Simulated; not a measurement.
# NiFeO2, r2SCAN0: a self-consistent calculation at fixed positions

Program: an electronic-structure code (development build), plane waves with its own PAW datasets. The cell is a known structure type with other elements put in, at an estimated volume. It was generated, and needn't be a real material.

## Input

Lengths are in Å, energies in eV and positions fractional. Keys for the starting density, mixing and convergence are left out.

```yaml
crystal:
  lattice:
    - [0.76357494, -2.90746105, 0.0]
    - [0.0, 1.55399452, -2.57322917]
    - [5.15360679, 2.90746105, 0.0]
  atoms:
    - { symbol: Ni, position: [0.0, 0.0, 0.0], spin: 2.0 }
    - { symbol: Fe, position: [0.5, 0.5, 0.5], spin: 4.0 }
    - { symbol: O, position: [0.11111, 0.88889, 0.33333], spin: 0.0 }
    - { symbol: O, position: [0.88889, 0.11111, 0.66667], spin: 0.0 }
kpoints:
  mp_grid: { grid: [7, 7, 3], shift: [0, 0, 0] }
magnetization:
  spin_polarized: true
scf:
  occupations: { method: fermi_dirac, width: 0.0655 }
hamiltonian:
  pseudopotentials: { kind: paw }
  xc: r2scan0
basis:
  ecutwfc: 500
```

## Result

- Free energy: -11463.2391 eV per cell, -2865.8098 eV per atom (its zero depends on the PAW datasets)
- Energy extrapolated to zero smearing: -11463.2390 eV per cell
- Valence electrons: 46
- k-points at the start of the run: 44
- Spin: collinear
- Total spin moment of the cell: about 6.0 μB

Electrons near each atom are the smooth valence density's integral over a sphere (radii in Å: Ni 1.38, Fe 1.40, O 0.95). The spheres may overlap, only waves up to 11 Å⁻¹ are summed, and the values aren't ionic charges. The spin moments are the program's own, from other spheres that don't overlap.

| Atom | Electrons | Spin moment, μB |
|---|---|---|
| Ni 1 | 17.58 | 1.38 |
| Fe 2 | 16.08 | 4.07 |
| O 3 | 5.86 | 0.23 |
| O 4 | 5.86 | 0.23 |

Long-wave Fourier components of the smooth valence density, as its integral over the cell times exp(-iG·r), in electrons:

| h k l | d, Å | Re | Im |
|---|---|---|---|
| 0 0 1 | 5.657 | -3.33 | 0.00 |
| 0 0 2 | 2.829 | 19.5 | 0.00 |
| 0 1 0 | 2.573 | 8.59 | 0.00 |
| 1 0 0 | 2.573 | 8.48 | 0.00 |
| 1 -1 -1 | 2.573 | 8.48 | 0.00 |
| 1 0 -1 | 2.489 | 23.4 | 0.00 |
| 1 -1 0 | 2.489 | 23.4 | 0.00 |
| 0 1 1 | 2.489 | 23.6 | 0.00 |
| 0 1 -1 | 2.219 | 14.0 | 0.00 |
| 1 0 1 | 2.219 | 13.9 | 0.00 |
| 1 -1 -2 | 2.219 | 13.9 | 0.00 |
| 0 1 2 | 2.066 | -3.79 | 0.00 |
| 1 0 -2 | 2.066 | -3.87 | 0.00 |
| 1 -1 1 | 2.066 | -3.87 | 0.00 |

This state isn't known to be the ground state. A hybrid can settle in a wrong state on a partly filled d or f shell, so these values are doubtful.
